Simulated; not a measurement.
# NaBa2ReO6, PBE: a self-consistent calculation at fixed positions

Program: an electronic-structure code (development build), plane waves with its own PAW datasets. The cell is strained, with displaced atoms. It was generated, and needn't be a real material.

## Input

Lengths are in Å, energies in eV and positions fractional. Keys for the starting density, mixing and convergence are left out.

```yaml
crystal:
  lattice:
    - [0.024726, 4.084008, 4.053043]
    - [4.14838, 0.013564, 4.064205]
    - [4.122339, 4.069128, 0.039606]
  atoms:
    - { symbol: Na, position: [0.471712, 0.527888, 0.483351] }
    - { symbol: Ba, position: [0.235943, 0.259542, 0.27114] }
    - { symbol: Ba, position: [0.761963, 0.754555, 0.748734] }
    - { symbol: Re, position: [0.966664, 0.987797, 0.002704] }
    - { symbol: O, position: [0.741563, 0.26941, 0.224938] }
    - { symbol: O, position: [0.235256, 0.790155, 0.229852] }
    - { symbol: O, position: [0.225828, 0.755618, 0.756969] }
    - { symbol: O, position: [0.7838, 0.211702, 0.770661] }
    - { symbol: O, position: [0.241056, 0.223478, 0.761891] }
    - { symbol: O, position: [0.787929, 0.757727, 0.232209] }
kpoints:
  mp_grid: { grid: [4, 4, 4], shift: [0.5, 0.5, 0.0] }
magnetization:
  spin_polarized: false
scf:
  occupations: { method: fermi_dirac }
  lower_state_search: "off"
hamiltonian:
  pseudopotentials: { kind: paw }
  xc: pbe
basis:
  ecutwfc: 420
```

## Result

- Free energy: -27663.8281 eV per cell, -2766.3828 eV per atom (its zero depends on the PAW datasets)
- Energy extrapolated to zero smearing: -27663.8264 eV per cell
- Valence electrons: 80
- k-points at the start of the run: 32
- Spin: not polarised

Electrons near each atom are the smooth valence density's integral over a sphere (radii in Å: Na 1.40, Ba 1.40, Re 1.40, O 0.95). The spheres may overlap, only waves up to 11 Å⁻¹ are summed, and the values aren't ionic charges.

| Atom | Electrons |
|---|---|
| Na 1 | 9.05 |
| Ba 2 | 7.41 |
| Ba 3 | 7.41 |
| Re 4 | 15.36 |
| O 5 | 5.63 |
| O 6 | 5.66 |
| O 7 | 5.69 |
| O 8 | 5.88 |
| O 9 | 5.65 |
| O 10 | 5.94 |

Long-wave Fourier components of the smooth valence density, as its integral over the cell times exp(-iG·r), in electrons:

| h k l | d, Å | Re | Im |
|---|---|---|---|
| 1 1 1 | 4.737 | 5.26 | 1.71 |
| 0 1 0 | 4.716 | 6.60 | 2.21 |
| 1 0 0 | 4.699 | 7.98 | 0.45 |
| 0 0 1 | 4.676 | 5.99 | -0.85 |
| 0 1 1 | 4.123 | 17.3 | 2.22 |
| 1 0 1 | 4.070 | 17.3 | 6.15 |
| 1 1 0 | 4.038 | 17.3 | 3.16 |
| 1 2 1 | 2.903 | 11.4 | 0.18 |
| 1 -1 0 | 2.897 | 12.1 | 1.14 |
| 1 1 2 | 2.896 | 11.6 | 1.72 |
| 2 1 1 | 2.877 | 11.1 | 8.35 |
| 1 0 -1 | 2.867 | 11.8 | 2.65 |
| 0 1 -1 | 2.857 | 12.0 | -2.48 |
| 1 2 2 | 2.488 | -0.30 | 2.05 |

This state isn't known to be the ground state.
